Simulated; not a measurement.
# Co2Sb2S2IrMn3N, r2SCAN +U: a self-consistent calculation at fixed positions

Program: an electronic-structure code (development build), plane waves with its own PAW datasets. The cell is a stack of two films. It was generated, and needn't be a real material.

## Input

Lengths are in Å, energies in eV and positions fractional. Keys for the starting density, mixing and convergence are left out.

```yaml
crystal:
  lattice:
    - [5.376061, 0.010297, -0.063657]
    - [-0.007441, -3.71081, 0.062431]
    - [-0.106876, -0.145038, 8.709683]
  atoms:
    - { symbol: Co, position: [0.488594, 0.27872, 0.26029], spin: 3.0 }
    - { symbol: Co, position: [0.898015, 0.711173, 0.567478], spin: 3.0 }
    - { symbol: Sb, position: [0.236547, 0.311958, 0.481456] }
    - { symbol: Sb, position: [0.125343, 0.77476, 0.17344] }
    - { symbol: S, position: [0.636851, 0.270595, 0.050234] }
    - { symbol: S, position: [0.738368, 0.734175, 0.335215] }
    - { symbol: Ir, position: [0.819242, 0.753398, 0.883514], spin: 1.0 }
    - { symbol: Mn, position: [0.601985, 0.244204, 0.693409], spin: -4.5 }
    - { symbol: Mn, position: [0.341714, 0.714536, 0.878346], spin: 4.5 }
    - { symbol: Mn, position: [0.094986, 0.201198, 0.705754], spin: 4.5 }
    - { symbol: "N", position: [0.327198, 0.233437, 0.885683] }
kpoints:
  mp_grid: { grid: [4, 5, 2], shift: [0.5, 0.0, 0.5] }
magnetization:
  spin_polarized: true
scf:
  occupations: { method: cold, width: 0.0407 }
hamiltonian:
  pseudopotentials: { kind: paw }
  xc: r2scan
  hubbard:
    projectors: all-electron-ortho-atomic
    sites:
      - { species: Co, l: d, u_eff: 6.62 }
      - { species: Mn, l: d, u_eff: 4.52 }
basis:
  ecutwfc: 500
```

## Result

- Free energy: -49105.2035 eV per cell, -4464.1094 eV per atom (its zero depends on the PAW datasets)
- Energy extrapolated to zero smearing: -49105.2035 eV per cell
- Valence electrons: 143
- k-points at the start of the run: 20
- Spin: collinear
- Total spin moment of the cell: about 5.9 μB

Electrons near each atom are the smooth valence density's integral over a sphere (radii in Å: Co 1.39, Sb 1.40, S 1.32, Ir 1.40, Mn 1.40, N 1.02). The spheres may overlap, only waves up to 11 Å⁻¹ are summed, and the values aren't ionic charges. The spin moments are the program's own, from other spheres that don't overlap.

| Atom | Electrons | Spin moment, μB |
|---|---|---|
| Co 1 | 17.20 | 1.54 |
| Co 2 | 16.91 | 1.72 |
| Sb 3 | 13.64 | -0.08 |
| Sb 4 | 13.05 | -0.11 |
| S 5 | 5.55 | -0.03 |
| S 6 | 5.53 | -0.08 |
| Ir 7 | 16.01 | -0.17 |
| Mn 8 | 14.23 | -4.16 |
| Mn 9 | 15.07 | 3.33 |
| Mn 10 | 15.07 | 3.50 |
| N 11 | 5.08 | -0.18 |

Long-wave Fourier components of the smooth valence density, as its integral over the cell times exp(-iG·r), in electrons:

| h k l | d, Å | Re | Im |
|---|---|---|---|
| 0 0 1 | 8.704 | -4.13 | 20.7 |
| 1 0 0 | 5.375 | 0.69 | -6.40 |
| 1 0 -1 | 4.623 | -3.66 | -13.2 |
| 1 0 1 | 4.525 | -18.3 | 10.3 |
| 0 0 2 | 4.352 | -16.3 | 0.48 |
| 0 1 0 | 3.709 | -6.96 | -2.91 |
| 0 1 1 | 3.454 | 3.72 | 21.0 |
| 1 0 -2 | 3.423 | 10.1 | 17.9 |
| 0 1 -1 | 3.372 | 6.23 | 15.0 |
| 1 0 2 | 3.343 | 19.4 | -14.8 |
| 1 -1 0 | 3.058 | 18.5 | -29.4 |
| 1 1 0 | 3.048 | -10.0 | 30.4 |
| 1 -1 -1 | 2.923 | -0.25 | -1.11 |
| 0 0 3 | 2.901 | -12.0 | 26.7 |

A later search on this cell and these settings reached a state 11 meV per atom lower, so the state above isn't the ground state.
